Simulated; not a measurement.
# NiO2, PBE0: a self-consistent calculation at fixed positions

Program: an electronic-structure code (development build), plane waves with its own PAW datasets. The cell is a crystal's, with a point defect. It was generated, and needn't be a real material.

## Input

Lengths are in Å, energies in eV and positions fractional. Keys for the starting density, mixing and convergence are left out.

```yaml
crystal:
  lattice:
    - [-2.146727, -0.005218, 2.136521]
    - [2.152186, 0.007674, 2.141979]
    - [0.012893, 4.263258, 0.002456]
  atoms:
    - { symbol: Ni, position: [0.979232, 0.957028, 0.011756], spin: 2.0 }
    - { symbol: O, position: [0.938785, 0.992971, 0.514953] }
    - { symbol: O, position: [0.460032, 0.432588, 0.977054] }
kpoints:
  mp_grid: { grid: [6, 6, 4], shift: [0, 0, 0] }
magnetization:
  spin_polarized: true
scf:
  occupations: { method: fermi_dirac }
hamiltonian:
  pseudopotentials: { kind: paw }
  xc: pbe0
basis:
  ecutwfc: 420
```

## Result

- Free energy: -6967.5755 eV per cell, -2322.5252 eV per atom (its zero depends on the PAW datasets)
- Energy extrapolated to zero smearing: -6967.5753 eV per cell
- Valence electrons: 30
- k-points at the start of the run: 76
- Spin: collinear
- Total spin moment of the cell: about 4.0 μB

Electrons near each atom are the smooth valence density's integral over a sphere (radii in Å: Ni 1.38, O 0.95). The spheres may overlap, only waves up to 11 Å⁻¹ are summed, and the values aren't ionic charges. The spin moments are the program's own, from other spheres that don't overlap.

| Atom | Electrons | Spin moment, μB |
|---|---|---|
| Ni 1 | 17.21 | 1.80 |
| O 2 | 5.35 | 1.08 |
| O 3 | 5.45 | 0.91 |

Long-wave Fourier components of the smooth valence density, as its integral over the cell times exp(-iG·r), in electrons:

| h k l | d, Å | Re | Im |
|---|---|---|---|
| 0 0 1 | 4.263 | 15.1 | 0.11 |
| 0 1 0 | 3.036 | 13.4 | 1.97 |
| 1 0 0 | 3.029 | 13.2 | 2.31 |
| 0 1 1 | 2.479 | 4.99 | 0.52 |
| 1 0 -1 | 2.473 | 4.84 | 0.32 |
| 0 1 -1 | 2.467 | 4.13 | 2.52 |
| 1 0 1 | 2.465 | 5.07 | -1.83 |
| 1 -1 0 | 2.149 | 16.9 | -1.06 |
| 1 1 0 | 2.139 | 15.7 | 7.66 |
| 0 0 2 | 2.132 | 17.2 | -1.25 |
| 1 -1 -1 | 1.924 | 10.4 | -2.61 |
| 1 -1 1 | 1.915 | 10.1 | -2.86 |
| 1 1 1 | 1.913 | 8.71 | 4.26 |
| 1 1 -1 | 1.911 | 8.82 | 4.55 |

This state isn't known to be the ground state.
